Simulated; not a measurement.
# NiF3, PBE +U: a self-consistent calculation at fixed positions

Program: an electronic-structure code (development build), plane waves with its own PAW datasets. The cell is a known structure type with other elements put in, at an estimated volume. It was generated, and needn't be a real material.

## Input

Lengths are in Å, energies in eV and positions fractional. Keys for the starting density, mixing and convergence are left out.

```yaml
crystal:
  lattice:
    - [3.6850007, 0.0, 0.0]
    - [0.0, 3.6850007, 0.0]
    - [0.0, 0.0, 3.6850007]
  atoms:
    - { symbol: Ni, position: [0.0, 0.0, 0.0], spin: 3.0 }
    - { symbol: F, position: [0.5, 0.0, 0.0] }
    - { symbol: F, position: [0.0, 0.5, 0.0] }
    - { symbol: F, position: [0.0, 0.0, 0.5] }
kpoints:
  mp_grid: { grid: [5, 5, 5], shift: [0.0, 0.0, 0.0] }
magnetization:
  spin_polarized: true
scf:
  occupations: { method: fermi_dirac, width: 0.0211 }
hamiltonian:
  pseudopotentials: { kind: paw }
  xc: pbe
  hubbard:
    projectors: all-electron-ortho-atomic
    sites: [{ species: Ni, l: d, u_eff: 5.69 }]
basis:
  ecutwfc: 420
```

## Result

- Free energy: -8260.3493 eV per cell, -2065.0873 eV per atom (its zero depends on the PAW datasets)
- Energy extrapolated to zero smearing: -8260.3489 eV per cell
- Valence electrons: 39
- k-points at the start of the run: 10
- Spin: collinear
- Total spin moment of the cell: about 1.0 μB

Electrons near each atom are the smooth valence density's integral over a sphere (radii in Å: Ni 1.38, F 0.96). The spheres may overlap, only waves up to 11 Å⁻¹ are summed, and the values aren't ionic charges. The spin moments are the program's own, from other spheres that don't overlap.

| Atom | Electrons | Spin moment, μB |
|---|---|---|
| Ni 1 | 18.81 | 1.22 |
| F 2 | 6.74 | -0.10 |
| F 3 | 6.74 | -0.10 |
| F 4 | 6.74 | -0.10 |

Eigenvalues of the Hubbard occupation matrices (spin up; spin down):

- Ni 1 3d: 0.82 0.82 1.00 1.00 1.00; 0.17 0.17 1.00 1.00 1.00

Long-wave Fourier components of the smooth valence density, as the integral over the cell of the density times exp(-iG·r), in electrons:

| h k l | d, Å | Re | Im |
|---|---|---|---|
| 0 0 1 | 3.685 | 20.3 | 0.00 |
| 0 1 0 | 3.685 | 20.3 | 0.00 |
| 1 0 0 | 3.685 | 20.3 | 0.00 |
| 0 1 1 | 2.606 | 7.34 | 0.00 |
| 0 1 -1 | 2.606 | 7.34 | 0.00 |
| 1 0 1 | 2.606 | 7.34 | 0.00 |
| 1 0 -1 | 2.606 | 7.34 | 0.00 |
| 1 1 0 | 2.606 | 7.34 | 0.00 |
| 1 -1 0 | 2.606 | 7.34 | 0.00 |
| 1 1 1 | 2.127 | -1.76 | 0.00 |
| 1 1 -1 | 2.127 | -1.76 | 0.00 |
| 1 -1 1 | 2.127 | -1.76 | 0.00 |
| 1 -1 -1 | 2.127 | -1.76 | 0.00 |
| 0 0 2 | 1.843 | 20.5 | 0.00 |

This state isn't known to be the ground state.
